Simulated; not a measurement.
# Ag6P2Hg8, PBE: a self-consistent calculation at fixed positions

Program: an electronic-structure code (development build), plane waves with its own PAW datasets. The cell is a known structure type with other elements put in, at an estimated volume. It was generated, and needn't be a real material.

## Input

Lengths are in Å, energies in eV and positions fractional. Keys for the starting density, mixing and convergence are left out.

```yaml
crystal:
  lattice:
    - [8.060324, 0.0, 0.0]
    - [0.0, 6.975421, 0.0]
    - [0.0, 0.0, 6.682204]
  atoms:
    - { symbol: Ag, position: [0.0, 0.167, 0.5] }
    - { symbol: Ag, position: [0.5, 0.833, 0.0] }
    - { symbol: Ag, position: [0.249, 0.331, 0.0] }
    - { symbol: Ag, position: [0.251, 0.669, 0.5] }
    - { symbol: Ag, position: [0.751, 0.331, 0.0] }
    - { symbol: Ag, position: [0.749, 0.669, 0.5] }
    - { symbol: P, position: [0.0, 0.834, 0.0] }
    - { symbol: P, position: [0.5, 0.166, 0.5] }
    - { symbol: Hg, position: [0.0, 0.832, 0.374] }
    - { symbol: Hg, position: [0.5, 0.168, 0.874] }
    - { symbol: Hg, position: [0.0, 0.167, 0.874] }
    - { symbol: Hg, position: [0.5, 0.833, 0.374] }
    - { symbol: Hg, position: [0.249, 0.332, 0.376] }
    - { symbol: Hg, position: [0.251, 0.668, 0.876] }
    - { symbol: Hg, position: [0.751, 0.332, 0.376] }
    - { symbol: Hg, position: [0.749, 0.668, 0.876] }
kpoints:
  mp_grid: { grid: [3, 3, 3], shift: [0.0, 0.0, 0.5] }
magnetization:
  spin_polarized: false
scf:
  occupations: { method: methfessel_paxton, width: 0.0122 }
  lower_state_search: "off"
hamiltonian:
  pseudopotentials: { kind: paw }
  xc: pbe
basis:
  ecutwfc: 420
```

## Result

- Free energy: -157548.4469 eV per cell, -9846.7779 eV per atom (its zero depends on the PAW datasets)
- Energy extrapolated to zero smearing: -157548.4469 eV per cell
- Valence electrons: 284
- k-points at the start of the run: 8
- Spin: not polarised

Electrons near each atom are the smooth valence density's integral over a sphere (radii in Å: Ag 1.40, P 1.39, Hg 1.40). The spheres may overlap, only waves up to 11 Å⁻¹ are summed, and the values aren't ionic charges.

| Atom | Electrons |
|---|---|
| Ag 1 | 18.43 |
| Ag 2 | 18.43 |
| Ag 3 | 18.41 |
| Ag 4 | 18.41 |
| Ag 5 | 18.41 |
| Ag 6 | 18.41 |
| P 7 | 4.60 |
| P 8 | 4.60 |
| Hg 9 | 18.87 |
| Hg 10 | 18.87 |
| Hg 11 | 18.88 |
| Hg 12 | 18.88 |
| Hg 13 | 18.86 |
| Hg 14 | 18.86 |
| Hg 15 | 18.86 |
| Hg 16 | 18.86 |

Long-wave Fourier components of the smooth valence density, as its integral over the cell times exp(-iG·r), in electrons:

| h k l | d, Å | Re | Im |
|---|---|---|---|
| 0 1 0 | 6.975 | -12.3 | 0.00 |
| 1 1 0 | 5.274 | 0.00 | -22.9 |
| 1 -1 0 | 5.274 | 0.00 | 22.9 |
| 1 0 1 | 5.144 | -25.5 | -0.28 |
| 1 0 -1 | 5.144 | -25.5 | 0.28 |
| 0 1 1 | 4.825 | 0.42 | -21.7 |
| 0 1 -1 | 4.825 | -0.42 | -21.7 |
| 1 1 1 | 4.140 | -12.0 | 0.28 |
| 1 1 -1 | 4.140 | -12.0 | -0.28 |
| 1 -1 1 | 4.140 | -12.0 | 0.28 |
| 1 -1 -1 | 4.140 | -12.0 | -0.28 |
| 2 0 0 | 4.030 | -24.0 | 0.00 |
| 2 1 0 | 3.490 | 98.3 | 0.00 |
| 2 -1 0 | 3.490 | 98.3 | 0.00 |

This state isn't known to be the ground state.
